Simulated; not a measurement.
# Mn4Ge2O8, PBEsol: a self-consistent calculation at fixed positions

Program: an electronic-structure code (development build), plane waves with its own PAW datasets. The cell matches entry 9000262 of the Crystallography Open Database, at 1.022 times its volume per atom.

## Input

Lengths are in Å, energies in eV and positions fractional. Keys for the starting density, mixing and convergence are left out.

```yaml
crystal:
  lattice:
    - [5.30123027, 0.0, 0.0]
    - [0.0, 9.34314129, 0.0]
    - [0.0, 0.0, 2.97602322]
  atoms:
    - { symbol: Mn, position: [0.0622, 0.3222, 0.5] }
    - { symbol: Mn, position: [0.9378, 0.6778, 0.5] }
    - { symbol: Mn, position: [0.5622, 0.1778, 0.5] }
    - { symbol: Mn, position: [0.4378, 0.8222, 0.5] }
    - { symbol: Ge, position: [0.0, 0.0, 0.0] }
    - { symbol: Ge, position: [0.5, 0.5, 0.0] }
    - { symbol: O, position: [0.2295, 0.0433, 0.5] }
    - { symbol: O, position: [0.7705, 0.9567, 0.5] }
    - { symbol: O, position: [0.7295, 0.4567, 0.5] }
    - { symbol: O, position: [0.2705, 0.5433, 0.5] }
    - { symbol: O, position: [0.3722, 0.3141, 0.0] }
    - { symbol: O, position: [0.6278, 0.6859, 0.0] }
    - { symbol: O, position: [0.8722, 0.1859, 0.0] }
    - { symbol: O, position: [0.1278, 0.8141, 0.0] }
kpoints:
  mp_grid: { grid: [4, 2, 6], shift: [0.0, 0.5, 0.5] }
magnetization:
  spin_polarized: false
scf:
  occupations: { method: fermi_dirac }
  lower_state_search: "off"
hamiltonian:
  pseudopotentials: { kind: paw }
  xc: pbesol
basis:
  ecutwfc: 420
```

## Result

- Free energy: -28459.2144 eV per cell, -2032.8010 eV per atom (its zero depends on the PAW datasets)
- Energy extrapolated to zero smearing: -28458.8272 eV per cell
- Valence electrons: 136
- k-points at the start of the run: 9
- Spin: not polarised

Electrons near each atom are the smooth valence density's integral over a sphere (radii in Å: Mn 1.40, Ge 1.40, O 0.95). The spheres may overlap, only waves up to 11 Å⁻¹ are summed, and the values aren't ionic charges.

| Atom | Electrons |
|---|---|
| Mn 1 | 14.26 |
| Mn 2 | 14.26 |
| Mn 3 | 14.26 |
| Mn 4 | 14.26 |
| Ge 5 | 14.24 |
| Ge 6 | 14.24 |
| O 7 | 5.66 |
| O 8 | 5.66 |
| O 9 | 5.66 |
| O 10 | 5.66 |
| O 11 | 5.64 |
| O 12 | 5.64 |
| O 13 | 5.64 |
| O 14 | 5.64 |

Long-wave Fourier components of the smooth valence density, as the integral over the cell of the density times exp(-iG·r), in electrons:

| h k l | d, Å | Re | Im |
|---|---|---|---|
| 0 2 0 | 4.672 | -4.44 | 0.00 |
| 1 1 0 | 4.611 | 11.0 | 0.00 |
| 1 -1 0 | 4.611 | 11.0 | 0.00 |
| 1 2 0 | 3.505 | 13.5 | 0.00 |
| 1 -2 0 | 3.505 | -13.5 | 0.00 |
| 0 0 1 | 2.976 | -22.3 | 0.00 |
| 1 3 0 | 2.685 | 43.6 | 0.00 |
| 1 -3 0 | 2.685 | 43.6 | 0.00 |
| 2 0 0 | 2.651 | 28.8 | 0.00 |
| 2 1 0 | 2.550 | -10.4 | 0.00 |
| 2 -1 0 | 2.550 | 10.4 | 0.00 |
| 0 2 1 | 2.510 | 15.9 | 0.00 |
| 0 2 -1 | 2.510 | 15.9 | 0.00 |
| 1 1 1 | 2.500 | 34.2 | 0.00 |

This state isn't known to be the ground state. Spin polarisation was switched off, and a magnetic state may lie much lower.
